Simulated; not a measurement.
# Se4CrNb2, LC-ωPBE: a self-consistent calculation at fixed positions

Program: an electronic-structure code (development build), plane waves with its own PAW datasets. The cell matches entry 1527788 of the Crystallography Open Database, at 1.036 times its volume per atom.

## Input

Lengths are in Å, energies in eV and positions fractional. Keys for the starting density, mixing and convergence are left out.

```yaml
crystal:
  lattice:
    - [0.0, 3.522083, 0.0]
    - [4.021134, -1.761041, 5.559589]
    - [3.076657, 0.0, -5.559589]
  atoms:
    - { symbol: Se, position: [0.6353, 0.2706, 0.9746] }
    - { symbol: Se, position: [0.3647, 0.7294, 0.0254] }
    - { symbol: Cr, position: [0.0, 0.0, 0.0] }
    - { symbol: Se, position: [0.899, 0.798, 0.554] }
    - { symbol: Se, position: [0.101, 0.202, 0.446] }
    - { symbol: Nb, position: [0.2575, 0.515, 0.32] }
    - { symbol: Nb, position: [0.7425, 0.485, 0.68] }
kpoints:
  mp_grid: { grid: [4, 2, 2], shift: [0, 0, 0] }
magnetization:
  spin_polarized: false
scf:
  occupations: { method: fermi_dirac }
hamiltonian:
  pseudopotentials: { kind: paw }
  xc: lc_wpbe
total_charge: -1
basis:
  ecutwfc: 420
```

## Result

The hybrid ran on the mesh above. Its free energy and density were then corrected to a 5×3×3 mesh, by adding the change that a PBE run showed between the two meshes.

- Free energy: -34348.6129 eV per cell, -4906.9447 eV per atom (its zero depends on the PAW datasets)
- Valence electrons: 105
- k-points at the start of the run: 12
- Spin: not polarised

Electrons near each atom are the smooth valence density's integral over a sphere (radii in Å: Se 1.40, Cr 1.40, Nb 1.40). The spheres may overlap, only waves up to 11 Å⁻¹ are summed, and the values aren't ionic charges.

| Atom | Electrons |
|---|---|
| Se 1 | 15.27 |
| Se 2 | 15.27 |
| Cr 3 | 13.29 |
| Se 4 | 15.37 |
| Se 5 | 15.37 |
| Nb 6 | 11.37 |
| Nb 7 | 11.37 |

Long-wave Fourier components of the smooth valence density, as its integral over the cell times exp(-iG·r), in electrons:

| h k l | d, Å | Re | Im |
|---|---|---|---|
| 0 1 0 | 6.210 | -4.31 | 0.00 |
| 0 0 1 | 5.751 | 4.44 | 0.00 |
| 0 1 -1 | 5.560 | 12.4 | 0.00 |
| 0 1 1 | 3.536 | 4.89 | 0.00 |
| 0 2 -1 | 3.404 | 7.37 | 0.00 |
| 1 0 0 | 3.389 | 12.7 | 0.00 |
| 1 -1 0 | 3.389 | 12.7 | 0.00 |
| 0 1 -2 | 3.174 | 1.45 | 0.00 |
| 0 2 0 | 3.105 | -16.7 | 0.00 |
| 1 0 -1 | 3.080 | -1.99 | 0.00 |
| 1 -1 1 | 3.080 | -1.98 | 0.00 |
| 0 0 2 | 2.876 | 37.7 | 0.00 |
| 1 0 1 | 2.782 | -37.7 | 0.00 |
| 1 -1 -1 | 2.782 | -37.7 | 0.00 |

This state isn't known to be the ground state.
